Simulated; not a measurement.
# SnLuPd, a composed functional: a self-consistent calculation at fixed positions

Program: an electronic-structure code (development build), plane waves with its own PAW datasets. The cell is a known structure type with other elements put in, at an estimated volume. It was generated, and needn't be a real material.

## Input

Lengths are in Å, energies in eV and positions fractional. Keys for the starting density, mixing and convergence are left out.

```yaml
crystal:
  lattice:
    - [0.0, 3.175798, 3.175798]
    - [3.175798, 0.0, 3.175798]
    - [3.175798, 3.175798, 0.0]
  atoms:
    - { symbol: Sn, position: [0.0, 0.0, 0.0] }
    - { symbol: Lu, position: [0.5, 0.5, 0.5] }
    - { symbol: Pd, position: [0.25, 0.25, 0.25] }
kpoints:
  mp_grid: { grid: [3, 3, 3], shift: [0, 0, 0] }
magnetization:
  spin_polarized: false
scf:
  occupations: { method: fermi_dirac, width: 0.0114 }
hamiltonian:
  pseudopotentials: { kind: paw }
  xc:
    exchange: hjs_pbesol
    correlation: pbesol
    exx: { coeff: 0.304, omega: 0.256 }
basis:
  ecutwfc: 420
```

## Result

The hybrid ran on the mesh above. Its free energy and density were then corrected to a 5×5×5 mesh, by adding the change that a PBEsol run showed between the two meshes.

- Free energy: -27563.0748 eV per cell, -9187.6916 eV per atom (its zero depends on the PAW datasets)
- Valence electrons: 57
- k-points at the start of the run: 4
- Spin: not polarised

Electrons near each atom are the smooth valence density's integral over a sphere (radii in Å: Sn 1.40, Lu 1.40, Pd 1.40). The spheres may overlap, only waves up to 11 Å⁻¹ are summed, and the values aren't ionic charges.

| Atom | Electrons |
|---|---|
| Sn 1 | 12.46 |
| Lu 2 | 22.96 |
| Pd 3 | 17.67 |

Long-wave Fourier components of the smooth valence density, as the integral over the cell of the density times exp(-iG·r), in electrons:

| h k l | d, Å | Re | Im |
|---|---|---|---|
| 1 1 1 | 3.667 | -9.48 | 13.4 |
| 0 0 1 | 3.667 | -9.48 | -13.4 |
| 0 1 0 | 3.667 | -9.48 | -13.4 |
| 1 0 0 | 3.667 | -9.48 | -13.4 |
| 0 1 1 | 3.176 | 14.1 | 0.00 |
| 1 0 1 | 3.176 | 14.1 | 0.00 |
| 1 1 0 | 3.176 | 14.1 | 0.00 |
| 1 2 1 | 2.246 | 28.7 | 0.00 |
| 2 1 1 | 2.246 | 28.7 | 0.00 |
| 0 1 -1 | 2.246 | 28.7 | 0.00 |
| 1 0 -1 | 2.246 | 28.7 | 0.00 |
| 1 1 2 | 2.246 | 28.7 | 0.00 |
| 1 -1 0 | 2.246 | 28.7 | 0.00 |
| 0 1 2 | 1.915 | -7.13 | 6.80 |

This state isn't known to be the ground state.
